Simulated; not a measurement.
# Ta4Hf6Ga6, a composed functional: a self-consistent calculation at fixed positions

Program: an electronic-structure code (development build), plane waves with its own PAW datasets. The cell is a slab in vacuum. It was generated, and needn't be a real material.

## Input

Lengths are in Å, energies in eV and positions fractional. Keys for the starting density, mixing and convergence are left out.

```yaml
crystal:
  lattice:
    - [7.905185, 0.0, 0.0]
    - [-0.015694, -5.552105, 0.0]
    - [0.0, 0.0, 14.633803]
  atoms:
    - { symbol: Ta, position: [0.746741, 0.938915, 0.38152] }
    - { symbol: Ta, position: [0.739324, 0.481044, 0.077052] }
    - { symbol: Ta, position: [0.744547, 0.983129, 0.077321] }
    - { symbol: Ta, position: [0.718121, 0.405284, 0.378004] }
    - { symbol: Hf, position: [0.381531, 0.199123, 0.122383] }
    - { symbol: Hf, position: [0.482811, 0.699987, 0.218734] }
    - { symbol: Hf, position: [0.345621, 0.239852, 0.341453] }
    - { symbol: Hf, position: [0.119234, 0.662965, 0.339336] }
    - { symbol: Hf, position: [0.990665, 0.22701, 0.23891] }
    - { symbol: Hf, position: [0.119343, 0.744776, 0.110955] }
    - { symbol: Ga, position: [0.037507, 0.182879, 0.41587] }
    - { symbol: Ga, position: [0.861415, 0.749245, 0.209662] }
    - { symbol: Ga, position: [0.065256, 0.259242, 0.05952] }
    - { symbol: Ga, position: [0.442909, 0.74369, 0.042669] }
    - { symbol: Ga, position: [0.645874, 0.221553, 0.237646] }
    - { symbol: Ga, position: [0.428346, 0.663443, 0.405485] }
kpoints:
  mp_grid: { grid: [3, 3, 1], shift: [0.0, 0.0, 0.0] }
magnetization:
  spin_polarized: false
scf:
  occupations: { method: fermi_dirac }
  lower_state_search: "off"
hamiltonian:
  pseudopotentials: { kind: paw }
  xc: { exchange: b88, correlation: lyp }
basis:
  ecutwfc: 420
```

## Result

- Free energy: -157045.5308 eV per cell, -9815.3457 eV per atom (its zero depends on the PAW datasets)
- Energy extrapolated to zero smearing: -157045.2300 eV per cell
- Valence electrons: 286
- k-points at the start of the run: 5
- Spin: not polarised

Electrons near each atom are the smooth valence density's integral over a sphere (radii in Å: Ta 1.40, Hf 1.40, Ga 1.40). The spheres may overlap, only waves up to 11 Å⁻¹ are summed, and the values aren't ionic charges.

| Atom | Electrons |
|---|---|
| Ta 1 | 11.14 |
| Ta 2 | 11.15 |
| Ta 3 | 11.22 |
| Ta 4 | 11.30 |
| Hf 5 | 23.94 |
| Hf 6 | 23.97 |
| Hf 7 | 23.99 |
| Hf 8 | 23.94 |
| Hf 9 | 24.04 |
| Hf 10 | 23.94 |
| Ga 11 | 12.20 |
| Ga 12 | 12.60 |
| Ga 13 | 12.20 |
| Ga 14 | 12.21 |
| Ga 15 | 12.70 |
| Ga 16 | 12.26 |

Long-wave Fourier components of the smooth valence density, as its integral over the cell times exp(-iG·r), in electrons:

| h k l | d, Å | Re | Im |
|---|---|---|---|
| 0 0 1 | 14.634 | 27.9 | -203 |
| 1 0 0 | 7.905 | 1.40 | -22.8 |
| 0 0 2 | 7.317 | -39.9 | -13.1 |
| 1 0 1 | 6.955 | -19.6 | -1.96 |
| 1 0 -1 | 6.955 | 12.2 | 1.64 |
| 0 1 0 | 5.552 | -7.09 | -5.67 |
| 1 0 2 | 5.370 | 2.45 | 1.68 |
| 1 0 -2 | 5.370 | -5.13 | -5.49 |
| 0 1 1 | 5.191 | 1.17 | 17.5 |
| 0 1 -1 | 5.191 | 14.6 | 4.33 |
| 0 0 3 | 4.878 | 20.6 | -57.0 |
| 1 -1 0 | 4.550 | 2.74 | 16.9 |
| 1 1 0 | 4.537 | 7.33 | -1.35 |
| 0 1 2 | 4.423 | 17.2 | -5.70 |

This state isn't known to be the ground state.
